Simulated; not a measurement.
# TmCu3Ag, PBE: a self-consistent calculation at fixed positions

Program: an electronic-structure code (development build), plane waves with its own PAW datasets. The cell is a known structure type with other elements put in, at an estimated volume. It was generated, and needn't be a real material.

## Input

Lengths are in Å, energies in eV and positions fractional. Keys for the starting density, mixing and convergence are left out.

```yaml
crystal:
  lattice:
    - [4.41717535, 0.0, 0.0]
    - [0.0, 4.41717535, 0.0]
    - [0.0, 0.0, 4.41717535]
  atoms:
    - { symbol: Tm, position: [0.0, 0.0, 0.0], spin: 2, spin_axis: [0.0, 0.0, 1.0] }
    - { symbol: Cu, position: [0.0, 0.5, 0.5], spin: -1, spin_axis: [0.0, 0.0, 1.0] }
    - { symbol: Cu, position: [0.5, 0.0, 0.5], spin: 1, spin_axis: [0.0, 0.0, 1.0] }
    - { symbol: Cu, position: [0.5, 0.5, 0.0], spin: -1, spin_axis: [0.0, 0.0, 1.0] }
    - { symbol: Ag, position: [0.5, 0.5, 0.5] }
kpoints:
  mp_grid: { grid: [4, 4, 4], shift: [0.5, 0.5, 0.5] }
magnetization:
  noncollinear: true
  spin_orbit: false
scf:
  occupations: { method: fermi_dirac }
hamiltonian:
  pseudopotentials: { kind: paw }
  xc: pbe
basis:
  ecutwfc: 420
```

## Result

- Free energy: -40374.3155 eV per cell, -8074.8631 eV per atom (its zero depends on the PAW datasets)
- Energy extrapolated to zero smearing: -40374.1527 eV per cell
- Valence electrons: 99
- k-points at the start of the run: 64 (the crystal's symmetry wasn't imposed)
- Spin: spinor wavefunctions
- Total spin moment of the cell: about (0.0, 0.0, 1.4) μB

Electrons near each atom are the smooth valence density's integral over a sphere (radii in Å: Tm 1.40, Cu 1.40, Ag 1.40). The spheres may overlap, only waves up to 11 Å⁻¹ are summed, and the values aren't ionic charges. The spin moments are the program's own, under a smooth weight round each atom that overlaps its neighbours', so an atom can show some of a neighbour's spin and they needn't add up to the total.

| Atom | Electrons | Spin moment (x, y, z), μB |
|---|---|---|
| Tm 1 | 20.93 | 0.00, 0.00, 1.29 |
| Cu 2 | 19.08 | 0.00, 0.00, 0.00 |
| Cu 3 | 19.08 | 0.00, 0.00, 0.00 |
| Cu 4 | 19.08 | 0.00, 0.00, 0.00 |
| Ag 5 | 19.00 | 0.00, 0.00, 0.01 |

Long-wave Fourier components of the smooth valence density, as its integral over the cell times exp(-iG·r), in electrons:

| h k l | d, Å | Re | Im |
|---|---|---|---|
| 0 0 1 | 4.417 | -13.5 | 0.00 |
| 0 1 0 | 4.417 | -13.5 | 0.00 |
| 1 0 0 | 4.417 | -13.5 | 0.00 |
| 0 1 1 | 3.123 | 14.2 | 0.00 |
| 0 1 -1 | 3.123 | 14.2 | 0.00 |
| 1 0 1 | 3.123 | 14.2 | 0.00 |
| 1 0 -1 | 3.123 | 14.2 | 0.00 |
| 1 1 0 | 3.123 | 14.2 | 0.00 |
| 1 -1 0 | 3.123 | 14.2 | 0.00 |
| 1 1 1 | 2.550 | 43.5 | 0.00 |
| 1 1 -1 | 2.550 | 43.5 | 0.00 |
| 1 -1 1 | 2.550 | 43.5 | 0.00 |
| 1 -1 -1 | 2.550 | 43.5 | 0.00 |
| 0 0 2 | 2.209 | 58.8 | 0.00 |

This state isn't known to be the ground state. An open f shell has many self-consistent states, and a run often ends in a higher one.
